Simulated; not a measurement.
# ErSi2Ni2, PBE: a self-consistent calculation at fixed positions

Program: an electronic-structure code (development build), plane waves with its own PAW datasets. The cell is a known structure type with other elements put in, at an estimated volume. It was generated, and needn't be a real material.

## Input

Lengths are in Å, energies in eV and positions fractional. Keys for the starting density, mixing and convergence are left out.

```yaml
crystal:
  lattice:
    - [0.0, 4.02241344, 0.0]
    - [4.02241344, 0.0, 0.0]
    - [2.01120672, 2.01120672, -4.77780985]
  atoms:
    - { symbol: Er, position: [0.0, 0.0, 0.0] }
    - { symbol: Si, position: [0.3697, 0.3697, 0.2606] }
    - { symbol: Si, position: [0.6303, 0.6303, 0.7394] }
    - { symbol: Ni, position: [0.75, 0.25, 0.5] }
    - { symbol: Ni, position: [0.25, 0.75, 0.5] }
kpoints:
  mp_grid: { grid: [5, 5, 4], shift: [0.5, 0.5, 0.0] }
magnetization:
  spin_polarized: true
scf:
  occupations: { method: methfessel_paxton, width: 0.1858 }
hamiltonian:
  pseudopotentials: { kind: paw }
  xc: pbe
basis:
  ecutwfc: 420
```

## Result

- Free energy: -25042.1891 eV per cell, -5008.4378 eV per atom (its zero depends on the PAW datasets)
- Energy extrapolated to zero smearing: -25042.1878 eV per cell
- Valence electrons: 66
- k-points at the start of the run: 51 (the crystal's symmetry wasn't imposed)
- Spin: collinear
- Total spin moment of the cell: about 2.9 μB

Electrons near each atom are the smooth valence density's integral over a sphere (radii in Å: Er 1.40, Si 1.40, Ni 1.38). The spheres may overlap, only waves up to 11 Å⁻¹ are summed, and the values aren't ionic charges. The spin moments are the program's own, from other spheres that don't overlap.

| Atom | Electrons | Spin moment, μB |
|---|---|---|
| Er 1 | 19.92 | 2.67 |
| Si 2 | 3.68 | 0.00 |
| Si 3 | 3.68 | 0.00 |
| Ni 4 | 17.92 | 0.08 |
| Ni 5 | 17.92 | 0.08 |

Long-wave Fourier components of the smooth valence density, as its integral over the cell times exp(-iG·r), in electrons:

| h k l | d, Å | Re | Im |
|---|---|---|---|
| 0 0 1 | 4.778 | -14.2 | 0.00 |
| 0 1 0 | 3.707 | 13.9 | 0.00 |
| 0 1 1 | 3.707 | 13.9 | 0.00 |
| 1 0 0 | 3.707 | 13.9 | 0.00 |
| 1 0 1 | 3.707 | 13.9 | 0.00 |
| 1 1 1 | 2.844 | -10.8 | 0.00 |
| 1 -1 0 | 2.844 | -10.8 | 0.00 |
| 0 1 2 | 2.497 | 13.4 | 0.00 |
| 0 1 -1 | 2.497 | 13.4 | 0.00 |
| 1 0 2 | 2.497 | 13.4 | 0.00 |
| 1 0 -1 | 2.497 | 13.4 | 0.00 |
| 1 1 0 | 2.444 | 36.6 | 0.00 |
| 1 1 2 | 2.444 | 36.6 | 0.00 |
| 1 -1 1 | 2.444 | 36.6 | 0.00 |

This state isn't known to be the ground state. An open f shell has many self-consistent states, and a run often ends in a higher one.
